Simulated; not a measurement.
# Zn2Te2, PBE: a self-consistent calculation at fixed positions

Program: an electronic-structure code (development build), plane waves with its own PAW datasets. The cell is a known structure type with other elements put in, at an estimated volume. It was generated, and needn't be a real material.

## Input

Lengths are in Å, energies in eV and positions fractional. Keys for the starting density, mixing and convergence are left out.

```yaml
crystal:
  lattice:
    - [4.204649, 0.0, 0.0]
    - [-2.102324, 3.641333, 0.0]
    - [0.0, 0.0, 6.791659]
  atoms:
    - { symbol: Zn, position: [0.0, 0.0, 0.0] }
    - { symbol: Zn, position: [0.0, 0.0, 0.5] }
    - { symbol: Te, position: [0.3333, 0.6667, 0.25] }
    - { symbol: Te, position: [0.6666, 0.3333, 0.75] }
kpoints:
  mp_grid: { grid: [5, 5, 3], shift: [0.0, 0.0, 0.0] }
magnetization:
  spin_polarized: false
scf:
  occupations: { method: fermi_dirac, width: 0.0586 }
  lower_state_search: "off"
hamiltonian:
  pseudopotentials: { kind: paw }
  xc: pbe
basis:
  ecutwfc: 420
```

## Result

- Free energy: -20598.4528 eV per cell, -5149.6132 eV per atom (its zero depends on the PAW datasets)
- Energy extrapolated to zero smearing: -20598.4443 eV per cell
- Valence electrons: 56
- k-points at the start of the run: 18
- Spin: not polarised

Electrons near each atom are the smooth valence density's integral over a sphere (radii in Å: Zn 1.40, Te 1.40). The spheres may overlap, only waves up to 11 Å⁻¹ are summed, and the values aren't ionic charges.

| Atom | Electrons |
|---|---|
| Zn 1 | 10.94 |
| Zn 2 | 10.94 |
| Te 3 | 14.05 |
| Te 4 | 14.05 |

Long-wave Fourier components of the smooth valence density, as the integral over the cell of the density times exp(-iG·r), in electrons:

| h k l | d, Å | Re | Im |
|---|---|---|---|
| 0 1 0 | 3.641 | 7.51 | 0.00 |
| 1 0 0 | 3.641 | 7.51 | 0.00 |
| 1 -1 0 | 3.641 | 7.51 | 0.00 |
| 0 0 2 | 3.396 | -2.89 | 0.00 |
| 0 1 1 | 3.209 | 17.2 | 0.00 |
| 0 1 -1 | 3.209 | -17.2 | 0.00 |
| 1 0 1 | 3.209 | -17.2 | -0.01 |
| 1 0 -1 | 3.209 | 17.2 | 0.01 |
| 1 -1 1 | 3.209 | 17.2 | 0.01 |
| 1 -1 -1 | 3.209 | -17.2 | -0.01 |
| 0 1 2 | 2.483 | 22.7 | 0.00 |
| 0 1 -2 | 2.483 | 22.7 | 0.00 |
| 1 0 2 | 2.483 | 22.7 | 0.00 |
| 1 0 -2 | 2.483 | 22.7 | 0.00 |

This state isn't known to be the ground state.
